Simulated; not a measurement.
# Cu2Al4O8, r2SCAN: a self-consistent calculation at fixed positions

Program: an electronic-structure code (development build), plane waves with its own PAW datasets. The cell matches entry 1010128 of the Crystallography Open Database, at 1.045 times its volume per atom.

## Input

Lengths are in Å, energies in eV and positions fractional. Keys for the starting density, mixing and convergence are left out.

```yaml
crystal:
  lattice:
    - [0.0, 4.0871753, 4.0871753]
    - [4.0871753, 0.0, 4.0871753]
    - [4.0871753, 4.0871753, 0.0]
  atoms:
    - { symbol: Cu, position: [0.0, 0.0, 0.0] }
    - { symbol: Cu, position: [0.25, 0.25, 0.25] }
    - { symbol: Al, position: [0.625, 0.625, 0.625] }
    - { symbol: Al, position: [0.125, 0.625, 0.625] }
    - { symbol: Al, position: [0.625, 0.625, 0.125] }
    - { symbol: Al, position: [0.625, 0.125, 0.625] }
    - { symbol: O, position: [0.375, 0.375, 0.375] }
    - { symbol: O, position: [0.375, 0.875, 0.875] }
    - { symbol: O, position: [0.375, 0.375, 0.875] }
    - { symbol: O, position: [0.875, 0.375, 0.875] }
    - { symbol: O, position: [0.875, 0.375, 0.375] }
    - { symbol: O, position: [0.875, 0.875, 0.875] }
    - { symbol: O, position: [0.375, 0.875, 0.375] }
    - { symbol: O, position: [0.875, 0.875, 0.375] }
kpoints:
  mp_grid: { grid: [4, 4, 4], shift: [0.0, 0.0, 0.0] }
magnetization:
  spin_polarized: false
scf:
  occupations: { method: fermi_dirac, width: 0.0388 }
  lower_state_search: "off"
hamiltonian:
  pseudopotentials: { kind: paw }
  xc: r2scan
basis:
  ecutwfc: 500
```

## Result

- Free energy: -19981.0242 eV per cell, -1427.2160 eV per atom (its zero depends on the PAW datasets)
- Energy extrapolated to zero smearing: -19981.0023 eV per cell
- Valence electrons: 98
- k-points at the start of the run: 8
- Spin: not polarised

Electrons near each atom are the smooth valence density's integral over a sphere (radii in Å: Cu 1.40, Al 1.40, O 0.95). The spheres may overlap, only waves up to 11 Å⁻¹ are summed, and the values aren't ionic charges.

| Atom | Electrons |
|---|---|
| Cu 1 | 20.48 |
| Cu 2 | 20.48 |
| Al 3 | 2.79 |
| Al 4 | 2.79 |
| Al 5 | 2.79 |
| Al 6 | 2.79 |
| O 7 | 5.83 |
| O 8 | 5.83 |
| O 9 | 5.83 |
| O 10 | 5.83 |
| O 11 | 5.83 |
| O 12 | 5.83 |
| O 13 | 5.83 |
| O 14 | 5.83 |

Long-wave Fourier components of the smooth valence density, as its integral over the cell times exp(-iG·r), in electrons:

| h k l | d, Å | Re | Im |
|---|---|---|---|
| 0 0 1 | 4.720 | 14.8 | -14.8 |
| 0 1 0 | 4.720 | 14.8 | -14.8 |
| 1 0 0 | 4.720 | 14.8 | -14.8 |
| 1 1 1 | 4.720 | 14.8 | 14.8 |
| 0 1 -1 | 2.890 | 28.4 | 0.00 |
| 1 0 -1 | 2.890 | 28.4 | 0.00 |
| 1 1 2 | 2.890 | 28.4 | 0.00 |
| 1 2 1 | 2.890 | 28.4 | 0.00 |
| 1 -1 0 | 2.890 | 28.4 | 0.00 |
| 2 1 1 | 2.890 | 28.4 | 0.00 |
| 0 1 2 | 2.465 | 13.2 | 13.2 |
| 0 2 1 | 2.465 | 13.2 | 13.2 |
| 1 0 2 | 2.465 | 13.2 | 13.2 |
| 1 1 -1 | 2.465 | 13.2 | -13.2 |

This state isn't known to be the ground state.
